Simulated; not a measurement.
# AlSe, HSE06: a self-consistent calculation at fixed positions

Program: an electronic-structure code (development build), plane waves with its own PAW datasets. The cell is a known structure type with other elements put in, at an estimated volume. It was generated, and needn't be a real material.

## Input

Lengths are in Å, energies in eV and positions fractional. Keys for the starting density, mixing and convergence are left out.

```yaml
crystal:
  lattice:
    - [0.0, 3.012255, 3.012255]
    - [3.012255, 0.0, 3.012255]
    - [3.012255, 3.012255, 0.0]
  atoms:
    - { symbol: Al, position: [0.75, 0.75, 0.75] }
    - { symbol: Se, position: [0.0, 0.0, 0.0] }
kpoints:
  mp_grid: { grid: [3, 3, 3], shift: [0, 0, 0] }
magnetization:
  spin_polarized: false
scf:
  occupations: { method: fermi_dirac }
hamiltonian:
  pseudopotentials: { kind: paw }
  xc: hse06
basis:
  ecutwfc: 420
```

## Result

The hybrid ran on the mesh above. Its free energy and density were then corrected to a 5×5×5 mesh, by adding the change that a PBE run showed between the two meshes.

- Free energy: -6008.7335 eV per cell, -3004.3668 eV per atom (its zero depends on the PAW datasets)
- Valence electrons: 19
- k-points at the start of the run: 4
- Spin: not polarised

Electrons near each atom are the smooth valence density's integral over a sphere (radii in Å: Al 1.40, Se 1.40). The spheres may overlap, only waves up to 11 Å⁻¹ are summed, and the values aren't ionic charges.

| Atom | Electrons |
|---|---|
| Al 1 | 1.89 |
| Se 2 | 15.05 |

Long-wave Fourier components of the smooth valence density, as its integral over the cell times exp(-iG·r), in electrons:

| h k l | d, Å | Re | Im |
|---|---|---|---|
| 1 1 1 | 3.478 | 11.9 | -0.74 |
| 0 0 1 | 3.478 | 11.9 | 0.74 |
| 0 1 0 | 3.478 | 11.9 | 0.74 |
| 1 0 0 | 3.478 | 11.9 | 0.74 |
| 0 1 1 | 3.012 | 10.4 | 0.00 |
| 1 0 1 | 3.012 | 10.4 | 0.00 |
| 1 1 0 | 3.012 | 10.4 | 0.00 |
| 1 1 2 | 2.130 | 8.20 | 0.00 |
| 1 2 1 | 2.130 | 8.20 | 0.00 |
| 1 -1 0 | 2.130 | 8.20 | 0.00 |
| 2 1 1 | 2.130 | 8.20 | 0.00 |
| 0 1 -1 | 2.130 | 8.20 | 0.00 |
| 1 0 -1 | 2.130 | 8.20 | 0.00 |
| 2 2 1 | 1.817 | 6.97 | -0.16 |

This state isn't known to be the ground state.
